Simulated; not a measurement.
# SnBr4Pd2Hg, r2SCAN: a self-consistent calculation at fixed positions

Program: an electronic-structure code (development build), plane waves with its own PAW datasets. The cell is a known structure type with other elements put in, then strained and with its atoms displaced. It was generated, and needn't be a real material.

## Input

Lengths are in Å, energies in eV and positions fractional. Keys for the starting density, mixing and convergence are left out.

```yaml
crystal:
  lattice:
    - [0.00123, 6.174517, -0.013292]
    - [6.061137, 0.00123, 0.009354]
    - [3.022022, 3.100893, -6.013213]
  atoms:
    - { symbol: Sn, position: [0.526496, 0.532563, 0.976227] }
    - { symbol: Br, position: [0.462927, 0.450645, 0.687678] }
    - { symbol: Br, position: [0.581551, 0.117842, 0.276334] }
    - { symbol: Br, position: [0.894772, 0.892283, 0.702991] }
    - { symbol: Br, position: [0.062271, 0.567453, 0.309496] }
    - { symbol: Pd, position: [0.756345, 0.260379, 0.519615] }
    - { symbol: Pd, position: [0.268568, 0.791406, 0.437387] }
    - { symbol: Hg, position: [0.006442, 0.006448, 0.952472] }
kpoints:
  mp_grid: { grid: [4, 4, 3], shift: [0.5, 0.0, 0.5] }
magnetization:
  spin_polarized: false
scf:
  occupations: { method: fermi_dirac, width: 0.0493 }
  lower_state_search: "off"
hamiltonian:
  pseudopotentials: { kind: paw }
  xc: r2scan
basis:
  ecutwfc: 500
```

## Result

- Free energy: -45007.6183 eV per cell, -5625.9523 eV per atom (its zero depends on the PAW datasets)
- Energy extrapolated to zero smearing: -45007.5902 eV per cell
- Valence electrons: 98
- k-points at the start of the run: 24
- Spin: not polarised

Electrons near each atom are the smooth valence density's integral over a sphere (radii in Å: Sn 1.40, Br 1.40, Pd 1.40, Hg 1.40). The spheres may overlap, only waves up to 11 Å⁻¹ are summed, and the values aren't ionic charges.

| Atom | Electrons |
|---|---|
| Sn 1 | 12.16 |
| Br 2 | 6.28 |
| Br 3 | 6.27 |
| Br 4 | 6.32 |
| Br 5 | 6.44 |
| Pd 6 | 17.65 |
| Pd 7 | 17.36 |
| Hg 8 | 18.56 |

Long-wave Fourier components of the smooth valence density, as its integral over the cell times exp(-iG·r), in electrons:

| h k l | d, Å | Re | Im |
|---|---|---|---|
| 0 0 1 | 6.011 | -8.96 | 2.42 |
| 1 0 1 | 5.502 | -3.26 | 3.21 |
| 1 0 0 | 5.483 | 3.95 | 3.82 |
| 0 1 0 | 5.419 | 7.10 | 1.43 |
| 0 1 1 | 5.405 | 8.88 | 4.13 |
| 1 1 1 | 4.326 | -2.58 | 8.94 |
| 1 -1 0 | 4.324 | -2.65 | -3.62 |
| 1 -1 1 | 3.519 | 45.5 | 25.3 |
| 1 1 2 | 3.513 | 45.8 | -7.28 |
| 1 1 0 | 3.510 | 47.9 | 0.80 |
| 1 -1 -1 | 3.502 | 48.0 | -19.7 |
| 1 0 2 | 3.368 | 15.9 | 8.48 |
| 1 0 -1 | 3.355 | 12.4 | -3.01 |
| 0 1 -1 | 3.348 | -0.59 | 0.83 |

This state isn't known to be the ground state.
